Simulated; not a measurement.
# B8W4, PBE: a self-consistent calculation at fixed positions

Program: an electronic-structure code (development build), plane waves with its own PAW datasets. The cell is strained, with displaced atoms. It was generated, and needn't be a real material.

## Input

Lengths are in Å, energies in eV and positions fractional. Keys for the starting density, mixing and convergence are left out.

```yaml
crystal:
  lattice:
    - [1.385654, 2.493339, 0.02624]
    - [-1.463614, 2.53835, -0.024666]
    - [0.236843, 0.004228, 13.897512]
  atoms:
    - { symbol: B, position: [0.322262, 0.371526, 0.980964] }
    - { symbol: B, position: [0.628711, 0.694728, 0.470002] }
    - { symbol: B, position: [0.330854, 0.289266, 0.518317] }
    - { symbol: B, position: [0.58858, 0.690591, 0.027477] }
    - { symbol: B, position: [0.331154, 0.290294, 0.753571] }
    - { symbol: B, position: [0.698243, 0.689482, 0.255427] }
    - { symbol: B, position: [0.001215, 0.974992, 0.239861] }
    - { symbol: B, position: [0.002852, 0.98409, 0.75662] }
    - { symbol: W, position: [0.355018, 0.31481, 0.144077] }
    - { symbol: W, position: [0.640437, 0.663482, 0.638418] }
    - { symbol: W, position: [0.343115, 0.323487, 0.357527] }
    - { symbol: W, position: [0.688356, 0.673447, 0.851906] }
kpoints:
  mp_grid: { grid: [7, 7, 2], shift: [0.0, 0.0, 0.0] }
magnetization:
  spin_polarized: false
scf:
  occupations: { method: fermi_dirac }
  lower_state_search: "off"
hamiltonian:
  pseudopotentials: { kind: paw }
  xc: pbe
basis:
  ecutwfc: 420
```

## Result

- Free energy: -42785.7379 eV per cell, -3565.4782 eV per atom (its zero depends on the PAW datasets)
- Energy extrapolated to zero smearing: -42785.6836 eV per cell
- Valence electrons: 80
- k-points at the start of the run: 50
- Spin: not polarised

Electrons near each atom are the smooth valence density's integral over a sphere (radii in Å: B 1.15, W 1.40). The spheres may overlap, only waves up to 11 Å⁻¹ are summed, and the values aren't ionic charges.

| Atom | Electrons |
|---|---|
| B 1 | 3.34 |
| B 2 | 3.50 |
| B 3 | 3.44 |
| B 4 | 3.44 |
| B 5 | 4.32 |
| B 6 | 4.29 |
| B 7 | 4.31 |
| B 8 | 4.32 |
| W 9 | 13.45 |
| W 10 | 13.09 |
| W 11 | 13.36 |
| W 12 | 13.48 |

Long-wave Fourier components of the smooth valence density, as its integral over the cell times exp(-iG·r), in electrons:

| h k l | d, Å | Re | Im |
|---|---|---|---|
| 0 0 1 | 13.891 | -0.48 | -0.37 |
| 0 0 2 | 6.946 | -11.5 | 0.01 |
| 0 0 3 | 4.630 | -1.56 | -0.83 |
| 0 0 4 | 3.473 | -18.1 | -1.73 |
| 0 0 5 | 2.778 | 3.11 | -0.40 |
| 1 1 0 | 2.515 | -12.7 | 0.29 |
| 0 1 0 | 2.511 | -10.8 | 0.03 |
| 0 1 -1 | 2.485 | 13.5 | 0.48 |
| 1 1 1 | 2.475 | 13.6 | 1.13 |
| 1 1 -1 | 2.474 | -13.7 | 1.04 |
| 0 1 1 | 2.458 | -13.1 | -0.40 |
| 1 0 0 | 2.445 | -13.4 | -0.06 |
| 1 0 1 | 2.421 | -11.3 | 0.93 |
| 1 0 -1 | 2.396 | 12.7 | -0.46 |

This state isn't known to be the ground state.
